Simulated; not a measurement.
# Si2LuPt2, r2SCAN: a self-consistent calculation at fixed positions

Program: an electronic-structure code (development build), plane waves with its own PAW datasets. The cell matches entry 1538219 of the Crystallography Open Database, at 0.998 times its volume per atom.

## Input

Lengths are in Å, energies in eV and positions fractional. Keys for the starting density, mixing and convergence are left out.

```yaml
crystal:
  lattice:
    - [0.0, 4.092999, 0.0]
    - [4.092999, 0.0, 0.0]
    - [2.0465, 2.0465, -4.96668]
  atoms:
    - { symbol: Si, position: [0.37, 0.37, 0.26] }
    - { symbol: Si, position: [0.63, 0.63, 0.74] }
    - { symbol: Lu, position: [0.0, 0.0, 0.0] }
    - { symbol: Pt, position: [0.75, 0.25, 0.5] }
    - { symbol: Pt, position: [0.25, 0.75, 0.5] }
kpoints:
  mp_grid: { grid: [5, 5, 4], shift: [0.5, 0.5, 0.5] }
magnetization:
  spin_polarized: false
scf:
  occupations: { method: fermi_dirac, width: 0.0131 }
  lower_state_search: "off"
hamiltonian:
  pseudopotentials: { kind: paw }
  xc: r2scan
basis:
  ecutwfc: 500
```

## Result

- Free energy: -41100.1237 eV per cell, -8220.0247 eV per atom (its zero depends on the PAW datasets)
- Energy extrapolated to zero smearing: -41100.1227 eV per cell
- Valence electrons: 69
- k-points at the start of the run: 30
- Spin: not polarised

Electrons near each atom are the smooth valence density's integral over a sphere (radii in Å: Si 1.40, Lu 1.40, Pt 1.40). The spheres may overlap, only waves up to 11 Å⁻¹ are summed, and the values aren't ionic charges.

| Atom | Electrons |
|---|---|
| Si 1 | 4.02 |
| Si 2 | 4.02 |
| Lu 3 | 22.77 |
| Pt 4 | 17.48 |
| Pt 5 | 17.48 |

Long-wave Fourier components of the smooth valence density, as its integral over the cell times exp(-iG·r), in electrons:

| h k l | d, Å | Re | Im |
|---|---|---|---|
| 0 0 1 | 4.967 | -8.70 | 0.00 |
| 0 1 0 | 3.784 | 16.8 | 0.00 |
| 0 1 1 | 3.784 | 16.8 | 0.00 |
| 1 0 0 | 3.784 | 16.8 | 0.00 |
| 1 0 1 | 3.784 | 16.8 | 0.00 |
| 1 1 1 | 2.894 | -2.45 | 0.00 |
| 1 -1 0 | 2.894 | -2.45 | 0.00 |
| 0 1 -1 | 2.574 | 16.5 | 0.00 |
| 1 0 -1 | 2.574 | 16.5 | 0.00 |
| 0 1 2 | 2.574 | 16.5 | 0.00 |
| 1 0 2 | 2.574 | 16.5 | 0.00 |
| 1 1 0 | 2.501 | 33.0 | 0.00 |
| 1 1 2 | 2.501 | 33.0 | 0.00 |
| 1 -1 1 | 2.501 | 33.0 | 0.00 |

This state isn't known to be the ground state.
